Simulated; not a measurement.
# Nb4Ir4Ge4, PBE: a self-consistent calculation at fixed positions

Program: an electronic-structure code (development build), plane waves with its own PAW datasets. The cell is strained, with displaced atoms. It was generated, and needn't be a real material.

## Input

Lengths are in Å, energies in eV and positions fractional. Keys for the starting density, mixing and convergence are left out.

```yaml
crystal:
  lattice:
    - [6.216624, 0.030832, -0.028004]
    - [0.018591, 3.981101, -0.00198]
    - [-0.032153, -0.003771, 7.294568]
  atoms:
    - { symbol: Nb, position: [0.947445, 0.219589, 0.681285] }
    - { symbol: Nb, position: [0.531019, 0.783969, 0.172261] }
    - { symbol: Nb, position: [0.474363, 0.250451, 0.825912] }
    - { symbol: Nb, position: [0.049664, 0.76883, 0.292928] }
    - { symbol: Ir, position: [0.348481, 0.255157, 0.445494] }
    - { symbol: Ir, position: [0.141554, 0.759659, 0.930667] }
    - { symbol: Ir, position: [0.867907, 0.290202, 0.048969] }
    - { symbol: Ir, position: [0.660978, 0.765712, 0.559952] }
    - { symbol: Ge, position: [0.741113, 0.225692, 0.365985] }
    - { symbol: Ge, position: [0.783636, 0.712694, 0.877085] }
    - { symbol: Ge, position: [0.262636, 0.255221, 0.115054] }
    - { symbol: Ge, position: [0.253449, 0.769372, 0.623784] }
kpoints:
  mp_grid: { grid: [3, 5, 3], shift: [0.0, 0.5, 0.5] }
magnetization:
  spin_polarized: false
scf:
  occupations: { method: fermi_dirac }
  lower_state_search: "off"
hamiltonian:
  pseudopotentials: { kind: paw }
  xc: pbe
basis:
  ecutwfc: 420
```

## Result

- Free energy: -83133.9875 eV per cell, -6927.8323 eV per atom (its zero depends on the PAW datasets)
- Energy extrapolated to zero smearing: -83133.8741 eV per cell
- Valence electrons: 176
- k-points at the start of the run: 23
- Spin: not polarised

Electrons near each atom are the smooth valence density's integral over a sphere (radii in Å: Nb 1.40, Ir 1.40, Ge 1.40). The spheres may overlap, only waves up to 11 Å⁻¹ are summed, and the values aren't ionic charges.

| Atom | Electrons |
|---|---|
| Nb 1 | 11.51 |
| Nb 2 | 11.45 |
| Nb 3 | 11.40 |
| Nb 4 | 11.38 |
| Ir 5 | 16.28 |
| Ir 6 | 16.54 |
| Ir 7 | 16.57 |
| Ir 8 | 16.30 |
| Ge 9 | 13.70 |
| Ge 10 | 14.28 |
| Ge 11 | 13.84 |
| Ge 12 | 13.73 |

Long-wave Fourier components of the smooth valence density, as the integral over the cell of the density times exp(-iG·r), in electrons:

| h k l | d, Å | Re | Im |
|---|---|---|---|
| 0 0 1 | 7.294 | 3.74 | 1.65 |
| 1 0 0 | 6.216 | 2.75 | 0.22 |
| 1 0 -1 | 4.752 | 19.0 | -3.47 |
| 1 0 1 | 4.711 | 15.0 | 2.18 |
| 0 1 0 | 3.981 | 3.15 | -0.04 |
| 0 0 2 | 3.647 | 13.8 | -0.51 |
| 0 1 -1 | 3.496 | 9.89 | 1.18 |
| 0 1 1 | 3.493 | -23.7 | -1.04 |
| 1 1 0 | 3.367 | -1.19 | 1.38 |
| 1 -1 0 | 3.338 | -2.33 | -6.43 |
| 1 0 -2 | 3.158 | 11.3 | -2.94 |
| 1 0 2 | 3.134 | -13.3 | 0.85 |
| 2 0 0 | 3.108 | -25.0 | 5.39 |
| 1 1 -1 | 3.064 | -4.61 | -5.38 |

This state isn't known to be the ground state.
